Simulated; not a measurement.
# In2Lu6N2, a composed functional: a self-consistent calculation at fixed positions

Program: an electronic-structure code (development build), plane waves with its own PAW datasets. The cell is a slab in vacuum. It was generated, and needn't be a real material.

## Input

Lengths are in Å, energies in eV and positions fractional. Keys for the starting density, mixing and convergence are left out.

```yaml
crystal:
  lattice:
    - [4.815246, 0.0, 0.0]
    - [-0.06907, 6.893256, 0.0]
    - [0.0, 0.0, 22.2602559]
  atoms:
    - { symbol: In, position: [0.995549, 0.854102, 0.38726903] }
    - { symbol: In, position: [0.014231, 0.375748, 0.53683249] }
    - { symbol: Lu, position: [0.537486, 0.113275, 0.46330614] }
    - { symbol: Lu, position: [0.53286, 0.641615, 0.61187364] }
    - { symbol: Lu, position: [0.517556, 0.6684, 0.46592321] }
    - { symbol: Lu, position: [0.567609, 0.113792, 0.61815354] }
    - { symbol: Lu, position: [0.990777, 0.363959, 0.38184646] }
    - { symbol: Lu, position: [0.011198, 0.897151, 0.53137089] }
    - { symbol: "N", position: [0.462423, 0.390274, 0.39044128] }
    - { symbol: "N", position: [0.539703, 0.898064, 0.54561775] }
kpoints:
  mp_grid: { grid: [4, 3, 1], shift: [0.5, 0.0, 0.0] }
magnetization:
  spin_polarized: false
scf:
  occupations: { method: gaussian, width: 0.1182 }
  lower_state_search: "off"
hamiltonian:
  pseudopotentials: { kind: paw }
  xc: { exchange: r2scan, correlation: pbesol }
efield:
  axis: 3
  dipole_correction: true
basis:
  ecutwfc: 500
```

## Result

- Free energy: -100548.3433 eV per cell, -10054.8343 eV per atom (its zero depends on the PAW datasets)
- Energy extrapolated to zero smearing: -100548.3241 eV per cell
- Valence electrons: 186
- k-points at the start of the run: 6
- Spin: not polarised

Electrons near each atom are the smooth valence density's integral over a sphere (radii in Å: In 1.40, Lu 1.40, N 1.02). The spheres may overlap, only waves up to 11 Å⁻¹ are summed, and the values aren't ionic charges.

| Atom | Electrons |
|---|---|
| In 1 | 11.43 |
| In 2 | 11.44 |
| Lu 3 | 22.86 |
| Lu 4 | 22.74 |
| Lu 5 | 22.86 |
| Lu 6 | 22.80 |
| Lu 7 | 22.70 |
| Lu 8 | 22.95 |
| N 9 | 4.67 |
| N 10 | 5.00 |

Long-wave Fourier components of the smooth valence density, as its integral over the cell times exp(-iG·r), in electrons:

| h k l | d, Å | Re | Im |
|---|---|---|---|
| 0 0 1 | 22.260 | -159 | 2.73 |
| 0 0 2 | 11.130 | 92.1 | -3.33 |
| 0 0 3 | 7.420 | -19.3 | 1.00 |
| 0 1 0 | 6.893 | 11.3 | 5.39 |
| 0 1 1 | 6.585 | -22.2 | 3.65 |
| 0 1 -1 | 6.585 | -2.94 | -19.0 |
| 0 1 2 | 5.860 | 30.4 | -3.55 |
| 0 1 -2 | 5.860 | 0.79 | 29.5 |
| 0 0 4 | 5.565 | -27.0 | 3.50 |
| 0 1 3 | 5.050 | -32.0 | -4.21 |
| 0 1 -3 | 5.050 | -5.09 | -30.8 |
| 1 0 0 | 4.815 | -27.0 | 19.2 |
| 1 0 1 | 4.706 | 17.1 | -44.7 |
| 1 0 -1 | 4.706 | 29.9 | 13.6 |

This state isn't known to be the ground state.
